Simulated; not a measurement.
# Ir2B2Tb, PBE: a self-consistent calculation at fixed positions

Program: an electronic-structure code (development build), plane waves with its own PAW datasets. The cell is a known structure type with other elements put in, then strained and with its atoms displaced. It was generated, and needn't be a real material.

## Input

Lengths are in Å, energies in eV and positions fractional. Keys for the starting density, mixing and convergence are left out.

```yaml
crystal:
  lattice:
    - [0.009577, 3.646829, 0.012884]
    - [3.651562, 0.009577, 4.9e-05]
    - [1.830506, 1.811424, -4.700695]
  atoms:
    - { symbol: Ir, position: [0.78001, 0.237734, 0.555669] }
    - { symbol: Ir, position: [0.212723, 0.751793, 0.514602] }
    - { symbol: B, position: [0.3407, 0.439029, 0.267748] }
    - { symbol: B, position: [0.574782, 0.693993, 0.730409] }
    - { symbol: Tb, position: [0.033284, 0.960956, 0.993378] }
kpoints:
  mp_grid: { grid: [5, 5, 4], shift: [0.5, 0.5, 0.0] }
magnetization:
  spin_polarized: false
scf:
  occupations: { method: fermi_dirac }
  lower_state_search: "off"
hamiltonian:
  pseudopotentials: { kind: paw }
  xc: pbe
basis:
  ecutwfc: 420
```

## Result

- Free energy: -34120.7259 eV per cell, -6824.1452 eV per atom (its zero depends on the PAW datasets)
- Energy extrapolated to zero smearing: -34120.3535 eV per cell
- Valence electrons: 59
- k-points at the start of the run: 51
- Spin: not polarised

Electrons near each atom are the smooth valence density's integral over a sphere (radii in Å: Ir 1.40, B 1.15, Tb 1.40). The spheres may overlap, only waves up to 11 Å⁻¹ are summed, and the values aren't ionic charges.

| Atom | Electrons |
|---|---|
| Ir 1 | 17.00 |
| Ir 2 | 16.97 |
| B 3 | 3.18 |
| B 4 | 3.62 |
| Tb 5 | 17.23 |

Long-wave Fourier components of the smooth valence density, as its integral over the cell times exp(-iG·r), in electrons:

| h k l | d, Å | Re | Im |
|---|---|---|---|
| 0 0 1 | 4.707 | -11.5 | 6.53 |
| 1 0 0 | 3.409 | 14.8 | -3.23 |
| 0 1 1 | 3.404 | 12.2 | 4.16 |
| 0 1 0 | 3.404 | 11.3 | 4.13 |
| 1 0 1 | 3.392 | 3.43 | -1.22 |
| 1 1 1 | 2.587 | -3.59 | 3.15 |
| 1 -1 0 | 2.574 | -5.50 | -2.85 |
| 1 0 -1 | 2.387 | 9.21 | -2.31 |
| 0 1 2 | 2.380 | 7.32 | 3.70 |
| 0 1 -1 | 2.380 | 7.97 | 0.67 |
| 1 0 2 | 2.370 | 17.0 | -3.55 |
| 0 0 2 | 2.353 | 20.4 | -5.39 |
| 1 1 0 | 2.272 | 22.9 | 1.08 |
| 1 -1 -1 | 2.263 | 21.4 | -1.48 |

This state isn't known to be the ground state.
